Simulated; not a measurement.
# B4Fe2N4, PBE: a self-consistent calculation at fixed positions

Program: an electronic-structure code (development build), plane waves with its own PAW datasets. The cell is a known structure type with other elements put in, then strained and with its atoms displaced. It was generated, and needn't be a real material.

## Input

Lengths are in Å, energies in eV and positions fractional. Keys for the starting density, mixing and convergence are left out.

```yaml
crystal:
  lattice:
    - [5.077271, -0.010362, 0.000941]
    - [-0.010362, 5.067242, 0.008441]
    - [0.000523, 0.004691, 2.841114]
  atoms:
    - { symbol: B, position: [0.398338, 0.890622, 0.999244] }
    - { symbol: B, position: [0.105646, 0.388114, 0.00206] }
    - { symbol: B, position: [0.603935, 0.100641, 0.994919] }
    - { symbol: B, position: [0.88776, 0.615929, 0.000574] }
    - { symbol: Fe, position: [0.99871, 0.001001, 0.001973] }
    - { symbol: Fe, position: [0.498369, 0.502333, 0.006751] }
    - { symbol: "N", position: [0.177597, 0.690126, 0.519665] }
    - { symbol: "N", position: [0.315314, 0.185269, 0.484781] }
    - { symbol: "N", position: [0.819677, 0.317748, 0.490075] }
    - { symbol: "N", position: [0.683189, 0.810355, 0.489801] }
kpoints:
  mp_grid: { grid: [4, 4, 6], shift: [0.5, 0.0, 0.0] }
magnetization:
  spin_polarized: false
scf:
  occupations: { method: fermi_dirac }
  lower_state_search: "off"
hamiltonian:
  pseudopotentials: { kind: paw }
  xc: pbe
basis:
  ecutwfc: 420
```

## Result

- Free energy: -11104.0298 eV per cell, -1110.4030 eV per atom (its zero depends on the PAW datasets)
- Energy extrapolated to zero smearing: -11103.9386 eV per cell
- Valence electrons: 64
- k-points at the start of the run: 48
- Spin: not polarised

Electrons near each atom are the smooth valence density's integral over a sphere (radii in Å: B 1.15, Fe 1.40, N 1.02). The spheres may overlap, only waves up to 11 Å⁻¹ are summed, and the values aren't ionic charges.

| Atom | Electrons |
|---|---|
| B 1 | 3.24 |
| B 2 | 3.11 |
| B 3 | 3.20 |
| B 4 | 3.14 |
| Fe 5 | 16.34 |
| Fe 6 | 16.30 |
| N 7 | 4.64 |
| N 8 | 4.65 |
| N 9 | 4.64 |
| N 10 | 4.68 |

Long-wave Fourier components of the smooth valence density, as its integral over the cell times exp(-iG·r), in electrons:

| h k l | d, Å | Re | Im |
|---|---|---|---|
| 1 0 0 | 5.077 | 0.12 | 0.08 |
| 0 1 0 | 5.067 | 0.11 | 0.39 |
| 1 -1 0 | 3.594 | 18.7 | 0.30 |
| 1 1 0 | 3.579 | 18.2 | -0.29 |
| 0 0 1 | 2.841 | 14.7 | -0.89 |
| 2 0 0 | 2.539 | 14.3 | 0.30 |
| 0 2 0 | 2.534 | 13.6 | -0.34 |
| 0 1 1 | 2.482 | -0.38 | 0.22 |
| 1 0 1 | 2.480 | 0.13 | 0.50 |
| 1 0 -1 | 2.479 | -0.56 | -0.51 |
| 0 1 -1 | 2.475 | 0.66 | -0.05 |
| 2 -1 0 | 2.273 | -5.07 | -0.23 |
| 1 -2 0 | 2.271 | 4.47 | -0.12 |
| 2 1 0 | 2.266 | 5.23 | 0.03 |

This state isn't known to be the ground state.
